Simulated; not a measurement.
# Sc2Si4, a composed functional: a self-consistent calculation at fixed positions

Program: an electronic-structure code (development build), plane waves with its own PAW datasets. The cell is a known structure type with other elements put in, at an estimated volume, with no exact symmetry. It was generated, and needn't be a real material.

## Input

Lengths are in Å, energies in eV and positions fractional. Keys for the starting density, mixing and convergence are left out.

```yaml
crystal:
  lattice:
    - [1.76924133, 3.24579704, -3.85853429]
    - [-1.8462725, 3.19404698, -0.07881047]
    - [1.99294762, 3.18250477, 3.91247906]
  atoms:
    - { symbol: Sc, position: [0.977733, 0.006744, 0.954952] }
    - { symbol: Sc, position: [0.494212, 0.960192, 0.442112] }
    - { symbol: Si, position: [0.412735, 0.354994, 0.966392] }
    - { symbol: Si, position: [0.863552, 0.365876, 0.387243] }
    - { symbol: Si, position: [0.109216, 0.653193, 0.602044] }
    - { symbol: Si, position: [0.600643, 0.706335, 0.07162] }
kpoints:
  mp_grid: { grid: [4, 6, 4], shift: [0.0, 0.0, 0.5] }
magnetization:
  spin_polarized: false
scf:
  occupations: { method: fermi_dirac, width: 0.114 }
  lower_state_search: "off"
hamiltonian:
  pseudopotentials: { kind: paw }
  xc:
    exchange: { pbe: { weight: 1.0, kappa: 0.937, mu: 0.129 } }
    correlation: { pbe: { weight: 1.0, beta: 0.0829 } }
basis:
  ecutwfc: 420
```

## Result

- Free energy: -6692.4820 eV per cell, -1115.4137 eV per atom (its zero depends on the PAW datasets)
- Energy extrapolated to zero smearing: -6692.4199 eV per cell
- Valence electrons: 38
- k-points at the start of the run: 48
- Spin: not polarised

Electrons near each atom are the smooth valence density's integral over a sphere (radii in Å: Sc 1.40, Si 1.40). The spheres may overlap, only waves up to 11 Å⁻¹ are summed, and the values aren't ionic charges.

| Atom | Electrons |
|---|---|
| Sc 1 | 9.75 |
| Sc 2 | 9.90 |
| Si 3 | 4.26 |
| Si 4 | 4.12 |
| Si 5 | 3.77 |
| Si 6 | 4.56 |

Long-wave Fourier components of the smooth valence density, as its integral over the cell times exp(-iG·r), in electrons:

| h k l | d, Å | Re | Im |
|---|---|---|---|
| 0 0 1 | 5.074 | 1.07 | -1.45 |
| 1 0 0 | 4.872 | -0.74 | 1.42 |
| 1 0 -1 | 3.880 | 7.40 | -4.11 |
| 1 1 0 | 3.387 | 0.18 | -1.23 |
| 0 1 1 | 3.276 | 0.70 | -2.18 |
| 1 0 1 | 3.235 | 10.5 | 5.73 |
| 1 1 1 | 3.204 | 8.54 | 6.96 |
| 0 1 0 | 3.203 | 10.4 | 1.76 |
| 1 1 -1 | 2.543 | 11.7 | -1.50 |
| 0 0 2 | 2.537 | 9.65 | 6.28 |
| 2 1 0 | 2.491 | 11.8 | 2.79 |
| 0 1 2 | 2.450 | 8.11 | 6.80 |
| 1 0 -2 | 2.437 | 0.53 | 0.92 |
| 2 0 0 | 2.436 | 10.4 | 1.72 |

This state isn't known to be the ground state.
